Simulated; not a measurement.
# Ge2Ca4, HSE06: a self-consistent calculation at fixed positions

Program: an electronic-structure code (development build), plane waves with its own PAW datasets. The cell is strained, with displaced atoms. It was generated, and needn't be a real material.

## Input

Lengths are in Å, energies in eV and positions fractional. Keys for the starting density, mixing and convergence are left out.

```yaml
crystal:
  lattice:
    - [2.855801, 4.990012, -0.031258]
    - [-2.779917, 4.9462, -0.024442]
    - [-0.008876, -0.041875, 7.311095]
  atoms:
    - { symbol: Ge, position: [0.325138, 0.341031, 0.221939] }
    - { symbol: Ge, position: [0.711171, 0.663721, 0.73598] }
    - { symbol: Ca, position: [0.970535, 0.093613, 0.013636] }
    - { symbol: Ca, position: [0.014552, 0.983418, 0.478328] }
    - { symbol: Ca, position: [0.346624, 0.319862, 0.753056] }
    - { symbol: Ca, position: [0.625627, 0.639694, 0.280603] }
kpoints:
  mp_grid: { grid: [2, 2, 2], shift: [0, 0, 0] }
magnetization:
  spin_polarized: false
scf:
  occupations: { method: gaussian, width: 0.025 }
hamiltonian:
  pseudopotentials: { kind: paw }
  xc: hse06
basis:
  ecutwfc: 420
```

## Result

The hybrid ran on the mesh above. Its free energy and density were then corrected to a 4×4×3 mesh, by adding the change that a PBE run showed between the two meshes.

- Free energy: -15863.9922 eV per cell, -2643.9987 eV per atom (its zero depends on the PAW datasets)
- Valence electrons: 68
- k-points at the start of the run: 8
- Spin: not polarised

Electrons near each atom are the smooth valence density's integral over a sphere (radii in Å: Ge 1.40, Ca 1.40). The spheres may overlap, only waves up to 11 Å⁻¹ are summed, and the values aren't ionic charges.

| Atom | Electrons |
|---|---|
| Ge 1 | 12.65 |
| Ge 2 | 12.64 |
| Ca 3 | 8.29 |
| Ca 4 | 8.29 |
| Ca 5 | 8.30 |
| Ca 6 | 8.33 |

Long-wave Fourier components of the smooth valence density, as its integral over the cell times exp(-iG·r), in electrons:

| h k l | d, Å | Re | Im |
|---|---|---|---|
| 0 0 1 | 7.311 | -0.31 | -1.60 |
| 1 1 0 | 4.967 | -4.67 | -1.98 |
| 1 0 0 | 4.934 | -3.18 | 0.83 |
| 0 1 0 | 4.870 | -7.10 | -4.23 |
| 1 1 -1 | 4.130 | -5.54 | 7.80 |
| 1 0 -1 | 4.104 | 10.6 | -3.58 |
| 1 1 1 | 4.087 | 4.04 | -5.60 |
| 1 0 1 | 4.075 | -10.3 | -0.22 |
| 0 1 -1 | 4.059 | 7.06 | -8.31 |
| 0 1 1 | 4.046 | -8.73 | -7.92 |
| 0 0 2 | 3.655 | -20.5 | -2.31 |
| 1 1 -2 | 2.960 | 21.4 | -5.97 |
| 1 0 -2 | 2.948 | 25.8 | -0.56 |
| 1 1 2 | 2.928 | 27.5 | 0.35 |

This state isn't known to be the ground state.
